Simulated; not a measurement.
# TiIr3, a composed functional: a self-consistent calculation at fixed positions

Program: an electronic-structure code (development build), plane waves with its own PAW datasets. The cell is a known structure type with other elements put in, at an estimated volume. It was generated, and needn't be a real material.

## Input

Lengths are in Å, energies in eV and positions fractional. Keys for the starting density, mixing and convergence are left out.

```yaml
crystal:
  lattice:
    - [3.806328, 0.0, 0.0]
    - [0.0, 3.806328, 0.0]
    - [0.0, 0.0, 3.806328]
  atoms:
    - { symbol: Ti, position: [0.0, 0.0, 0.0] }
    - { symbol: Ir, position: [0.0, 0.5, 0.5] }
    - { symbol: Ir, position: [0.5, 0.0, 0.5] }
    - { symbol: Ir, position: [0.5, 0.5, 0.0] }
kpoints:
  mp_grid: { grid: [3, 3, 3], shift: [0, 0, 0] }
magnetization:
  spin_polarized: false
scf:
  occupations: { method: fermi_dirac, width: 0.0433 }
hamiltonian:
  pseudopotentials: { kind: paw }
  xc:
    exchange: hjs_pbesol
    correlation: pbesol
    exx: { coeff: 0.222, omega: 0.274 }
basis:
  ecutwfc: 420
```

## Result

The hybrid ran on the mesh above. Its free energy and density were then corrected to a 5×5×5 mesh, by adding the change that a PBEsol run showed between the two meshes.

- Free energy: -37978.0588 eV per cell, -9494.5147 eV per atom (its zero depends on the PAW datasets)
- Valence electrons: 63
- k-points at the start of the run: 4
- Spin: not polarised

Electrons near each atom are the smooth valence density's integral over a sphere (radii in Å: Ti 1.40, Ir 1.40). The spheres may overlap, only waves up to 11 Å⁻¹ are summed, and the values aren't ionic charges.

| Atom | Electrons |
|---|---|
| Ti 1 | 11.34 |
| Ir 2 | 16.33 |
| Ir 3 | 16.33 |
| Ir 4 | 16.33 |

Long-wave Fourier components of the smooth valence density, as its integral over the cell times exp(-iG·r), in electrons:

| h k l | d, Å | Re | Im |
|---|---|---|---|
| 0 0 1 | 3.806 | -3.47 | 0.00 |
| 0 1 0 | 3.806 | -3.47 | 0.00 |
| 1 0 0 | 3.806 | -3.47 | 0.00 |
| 0 1 1 | 2.692 | -2.26 | 0.00 |
| 0 1 -1 | 2.692 | -2.26 | 0.00 |
| 1 0 1 | 2.692 | -2.26 | 0.00 |
| 1 0 -1 | 2.692 | -2.26 | 0.00 |
| 1 1 0 | 2.692 | -2.26 | 0.00 |
| 1 -1 0 | 2.692 | -2.26 | 0.00 |
| 1 1 1 | 2.198 | 25.2 | 0.00 |
| 1 1 -1 | 2.198 | 25.2 | 0.00 |
| 1 -1 1 | 2.198 | 25.2 | 0.00 |
| 1 -1 -1 | 2.198 | 25.2 | 0.00 |
| 0 0 2 | 1.903 | 19.8 | 0.00 |

This state isn't known to be the ground state.
